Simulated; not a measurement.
# Co4Rh4As4, PBE: a self-consistent calculation at fixed positions

Program: an electronic-structure code (development build), plane waves with its own PAW datasets. The cell is strained, with displaced atoms. It was generated, and needn't be a real material.

## Input

Lengths are in Å, energies in eV and positions fractional. Keys for the starting density, mixing and convergence are left out.

```yaml
crystal:
  lattice:
    - [5.990811, 0.029649, 0.073623]
    - [0.018767, 3.655609, 0.096792]
    - [0.087444, 0.18162, 6.792969]
  atoms:
    - { symbol: Co, position: [0.873542, 0.248993, 0.058484] }
    - { symbol: Co, position: [0.63944, 0.754543, 0.566819] }
    - { symbol: Co, position: [0.34638, 0.262079, 0.442377] }
    - { symbol: Co, position: [0.138851, 0.731, 0.942898] }
    - { symbol: Rh, position: [0.969254, 0.260673, 0.683785] }
    - { symbol: Rh, position: [0.524834, 0.758033, 0.188685] }
    - { symbol: Rh, position: [0.467269, 0.237475, 0.827781] }
    - { symbol: Rh, position: [0.037646, 0.757823, 0.320633] }
    - { symbol: As, position: [0.248924, 0.254454, 0.121334] }
    - { symbol: As, position: [0.251972, 0.747504, 0.626113] }
    - { symbol: As, position: [0.743622, 0.248242, 0.376673] }
    - { symbol: As, position: [0.748819, 0.753903, 0.87049] }
kpoints:
  mp_grid: { grid: [3, 5, 3], shift: [0.0, 0.5, 0.5] }
magnetization:
  spin_polarized: false
scf:
  occupations: { method: fermi_dirac }
  lower_state_search: "off"
hamiltonian:
  pseudopotentials: { kind: paw }
  xc: pbe
basis:
  ecutwfc: 420
```

## Result

- Free energy: -65543.2768 eV per cell, -5461.9397 eV per atom (its zero depends on the PAW datasets)
- Energy extrapolated to zero smearing: -65543.1004 eV per cell
- Valence electrons: 196
- k-points at the start of the run: 23
- Spin: not polarised

Electrons near each atom are the smooth valence density's integral over a sphere (radii in Å: Co 1.39, Rh 1.40, As 1.40). The spheres may overlap, only waves up to 11 Å⁻¹ are summed, and the values aren't ionic charges.

| Atom | Electrons |
|---|---|
| Co 1 | 17.32 |
| Co 2 | 17.40 |
| Co 3 | 17.34 |
| Co 4 | 17.44 |
| Rh 5 | 16.53 |
| Rh 6 | 16.48 |
| Rh 7 | 16.53 |
| Rh 8 | 16.50 |
| As 9 | 14.98 |
| As 10 | 14.86 |
| As 11 | 14.73 |
| As 12 | 14.84 |

Long-wave Fourier components of the smooth valence density, as its integral over the cell times exp(-iG·r), in electrons:

| h k l | d, Å | Re | Im |
|---|---|---|---|
| 0 0 1 | 6.784 | 0.43 | 0.89 |
| 1 0 0 | 5.989 | 1.19 | -3.05 |
| 1 0 1 | 4.546 | 10.8 | -0.73 |
| 1 0 -1 | 4.436 | 15.0 | -0.37 |
| 0 1 0 | 3.652 | -0.93 | -0.02 |
| 0 0 2 | 3.392 | 8.63 | 0.70 |
| 0 1 1 | 3.289 | -7.85 | -2.25 |
| 0 1 -1 | 3.147 | 7.77 | -0.55 |
| 1 1 0 | 3.131 | -3.00 | 0.98 |
| 1 -1 0 | 3.105 | -1.49 | 4.60 |
| 2 0 0 | 2.995 | -9.60 | -1.11 |
| 1 0 2 | 2.983 | -5.25 | -3.14 |
| 1 0 -2 | 2.921 | 8.48 | -1.58 |
| 1 1 1 | 2.908 | 2.70 | -2.34 |

This state isn't known to be the ground state.
